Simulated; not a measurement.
# Cu2Br6K2, HSE06: a self-consistent calculation at fixed positions

Program: an electronic-structure code (development build), plane waves with its own PAW datasets. The cell is a known structure type with other elements put in, at an estimated volume. It was generated, and needn't be a real material.

## Input

Lengths are in Å, energies in eV and positions fractional. Keys for the starting density, mixing and convergence are left out.

```yaml
crystal:
  lattice:
    - [3.795437, 6.573888, 0.0]
    - [-3.795437, 6.573888, 0.0]
    - [0.0, 0.0, 6.495787]
  atoms:
    - { symbol: Cu, position: [0.0, 0.0, 0.0] }
    - { symbol: Cu, position: [0.0, 0.0, 0.5] }
    - { symbol: Br, position: [0.153, 0.153, 0.25] }
    - { symbol: Br, position: [0.847, 0.306, 0.75] }
    - { symbol: Br, position: [0.694, 0.153, 0.25] }
    - { symbol: Br, position: [0.847, 0.847, 0.75] }
    - { symbol: Br, position: [0.153, 0.694, 0.25] }
    - { symbol: Br, position: [0.306, 0.847, 0.75] }
    - { symbol: K, position: [0.3333, 0.3334, 0.75] }
    - { symbol: K, position: [0.6666, 0.6667, 0.25] }
kpoints:
  mp_grid: { grid: [2, 2, 2], shift: [0, 0, 0] }
magnetization:
  spin_polarized: false
scf:
  occupations: { method: fermi_dirac }
hamiltonian:
  pseudopotentials: { kind: paw }
  xc: hse06
basis:
  ecutwfc: 420
```

## Result

The hybrid ran on the mesh above. Its free energy and density were then corrected to a 3×3×3 mesh, by adding the change that a PBE run showed between the two meshes.

- Free energy: -33044.0184 eV per cell, -3304.4018 eV per atom (its zero depends on the PAW datasets)
- Valence electrons: 98
- k-points at the start of the run: 6
- Spin: not polarised

Electrons near each atom are the smooth valence density's integral over a sphere (radii in Å: Cu 1.40, Br 1.40, K 1.40). The spheres may overlap, only waves up to 11 Å⁻¹ are summed, and the values aren't ionic charges.

| Atom | Electrons |
|---|---|
| Cu 1 | 18.31 |
| Cu 2 | 18.31 |
| Br 3 | 6.09 |
| Br 4 | 6.09 |
| Br 5 | 6.09 |
| Br 6 | 6.09 |
| Br 7 | 6.09 |
| Br 8 | 6.09 |
| K 9 | 7.77 |
| K 10 | 7.77 |

Long-wave Fourier components of the smooth valence density, as its integral over the cell times exp(-iG·r), in electrons:

| h k l | d, Å | Re | Im |
|---|---|---|---|
| 0 1 0 | 6.574 | 37.3 | 0.00 |
| 1 0 0 | 6.574 | 37.3 | 0.00 |
| 1 1 0 | 6.574 | 37.4 | 0.00 |
| 0 1 1 | 4.621 | 4.65 | 0.00 |
| 0 1 -1 | 4.621 | -4.65 | 0.00 |
| 1 0 1 | 4.621 | 4.65 | 0.00 |
| 1 0 -1 | 4.621 | -4.65 | 0.00 |
| 1 1 1 | 4.621 | -4.65 | 0.00 |
| 1 1 -1 | 4.621 | 4.65 | 0.00 |
| 1 -1 0 | 3.795 | 35.8 | 0.01 |
| 1 2 0 | 3.795 | 35.8 | 0.00 |
| 2 1 0 | 3.795 | 35.8 | 0.00 |
| 0 2 0 | 3.287 | 15.0 | 0.00 |
| 2 0 0 | 3.287 | 15.0 | 0.00 |

This state isn't known to be the ground state.
